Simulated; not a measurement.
# PrO3Co, r2SCANh: a self-consistent calculation at fixed positions

Program: an electronic-structure code (development build), plane waves with its own PAW datasets. The cell matches entry 4124853 of the Crystallography Open Database, at 1.013 times its volume per atom.

## Input

Lengths are in Å, energies in eV and positions fractional. Keys for the starting density, mixing and convergence are left out.

```yaml
crystal:
  lattice:
    - [3.796144, 0.0, 0.0]
    - [0.0, 3.796144, 0.0]
    - [0.0, 0.0, 3.796144]
  atoms:
    - { symbol: Pr, position: [0.0, 0.0, 0.0], spin: 2.0 }
    - { symbol: O, position: [0.5, 0.5, 0.0], spin: 0.0 }
    - { symbol: O, position: [0.0, 0.5, 0.5], spin: 0.0 }
    - { symbol: O, position: [0.5, 0.0, 0.5], spin: 0.0 }
    - { symbol: Co, position: [0.5, 0.5, 0.5], spin: 3.0 }
kpoints:
  mp_grid: { grid: [3, 3, 3], shift: [0, 0, 0] }
magnetization:
  spin_polarized: true
scf:
  occupations: { method: fermi_dirac, width: 0.0197 }
hamiltonian:
  pseudopotentials: { kind: paw }
  xc: r2scanh
basis:
  ecutwfc: 500
```

## Result

The hybrid ran on the mesh above. Its free energy and density were then corrected to a 5×5×5 mesh, by adding the change that an r2SCAN run showed between the two meshes.

- Free energy: -13788.4923 eV per cell, -2757.6985 eV per atom (its zero depends on the PAW datasets)
- Valence electrons: 48
- Spin: collinear
- Total spin moment of the cell: about 3.9 μB

Electrons near each atom are the smooth valence density's integral over a sphere (radii in Å: Pr 1.40, O 0.95, Co 1.39). The spheres may overlap, only waves up to 11 Å⁻¹ are summed, and the values aren't ionic charges. The spin moments are the program's own, from other spheres that don't overlap.

| Atom | Electrons | Spin moment, μB |
|---|---|---|
| Pr 1 | 10.25 | 1.97 |
| O 2 | 5.77 | -0.04 |
| O 3 | 5.77 | -0.04 |
| O 4 | 5.77 | -0.04 |
| Co 5 | 17.95 | 1.87 |

Long-wave Fourier components of the smooth valence density, as its integral over the cell times exp(-iG·r), in electrons:

| h k l | d, Å | Re | Im |
|---|---|---|---|
| 0 0 1 | 3.796 | -11.5 | 0.00 |
| 0 1 0 | 3.796 | -11.5 | 0.00 |
| 1 0 0 | 3.796 | -11.5 | 0.00 |
| 0 1 1 | 2.684 | 12.2 | 0.00 |
| 0 1 -1 | 2.684 | 12.2 | 0.00 |
| 1 0 1 | 2.684 | 12.2 | 0.00 |
| 1 0 -1 | 2.684 | 12.2 | 0.00 |
| 1 1 0 | 2.684 | 12.2 | 0.00 |
| 1 -1 0 | 2.684 | 12.2 | 0.00 |
| 1 1 1 | 2.192 | 3.19 | 0.00 |
| 1 1 -1 | 2.192 | 3.17 | 0.00 |
| 1 -1 1 | 2.192 | 3.17 | 0.00 |
| 1 -1 -1 | 2.192 | 3.17 | 0.00 |
| 0 0 2 | 1.898 | 19.6 | 0.00 |

This state isn't known to be the ground state. A hybrid can settle in a wrong state on a partly filled d or f shell, so these values are doubtful.
